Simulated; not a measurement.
# SnMn3N, PBE0: a self-consistent calculation at fixed positions

Program: an electronic-structure code (development build), plane waves with its own PAW datasets. The cell matches entry 1009050 of the Crystallography Open Database, at 1.004 times its volume per atom.

## Input

Lengths are in Å, energies in eV and positions fractional. Keys for the starting density, mixing and convergence are left out.

```yaml
crystal:
  lattice:
    - [4.065629, 0.0, 0.0]
    - [0.0, 4.065629, 0.0]
    - [0.0, 0.0, 4.065629]
  atoms:
    - { symbol: Sn, position: [0.0, 0.0, 0.0], spin: 0.0 }
    - { symbol: Mn, position: [0.0, 0.5, 0.5], spin: 4.5 }
    - { symbol: Mn, position: [0.5, 0.0, 0.5], spin: 4.5 }
    - { symbol: Mn, position: [0.5, 0.5, 0.0], spin: 4.5 }
    - { symbol: "N", position: [0.5, 0.5, 0.5], spin: 0.0 }
kpoints:
  mp_grid: { grid: [3, 3, 3], shift: [0, 0, 0] }
magnetization:
  spin_polarized: true
scf:
  occupations: { method: fermi_dirac }
hamiltonian:
  pseudopotentials: { kind: paw }
  xc: pbe0
basis:
  ecutwfc: 420
```

## Result

The hybrid ran on the mesh above. Its free energy and density were then corrected to a 5×5×5 mesh, by adding the change that a PBE run showed between the two meshes.

- Free energy: -18106.9630 eV per cell, -3621.3926 eV per atom (its zero depends on the PAW datasets)
- Valence electrons: 64
- Spin: collinear
- Total spin moment of the cell: about 4.2 μB

Electrons near each atom are the smooth valence density's integral over a sphere (radii in Å: Sn 1.40, Mn 1.40, N 1.02). The spheres may overlap, only waves up to 11 Å⁻¹ are summed, and the values aren't ionic charges. The spin moments are the program's own, from other spheres that don't overlap.

| Atom | Electrons | Spin moment, μB |
|---|---|---|
| Sn 1 | 12.55 | -0.08 |
| Mn 2 | 14.61 | -3.45 |
| Mn 3 | 14.56 | 3.55 |
| Mn 4 | 14.56 | 3.55 |
| N 5 | 5.10 | -0.02 |

Long-wave Fourier components of the smooth valence density, as its integral over the cell times exp(-iG·r), in electrons:

| h k l | d, Å | Re | Im |
|---|---|---|---|
| 0 0 1 | 4.066 | -5.92 | 0.00 |
| 0 1 0 | 4.066 | -5.92 | 0.00 |
| 1 0 0 | 4.066 | -5.82 | 0.00 |
| 0 1 1 | 2.875 | 1.09 | 0.00 |
| 0 1 -1 | 2.875 | 1.09 | 0.00 |
| 1 0 1 | 2.875 | 1.09 | 0.00 |
| 1 0 -1 | 2.875 | 1.09 | 0.00 |
| 1 1 0 | 2.875 | 1.09 | 0.00 |
| 1 -1 0 | 2.875 | 1.09 | 0.00 |
| 1 1 1 | 2.347 | 29.8 | 0.00 |
| 1 1 -1 | 2.347 | 29.8 | 0.00 |
| 1 -1 1 | 2.347 | 29.8 | 0.00 |
| 1 -1 -1 | 2.347 | 29.8 | 0.00 |
| 0 0 2 | 2.033 | 30.4 | 0.00 |

This state isn't known to be the ground state.
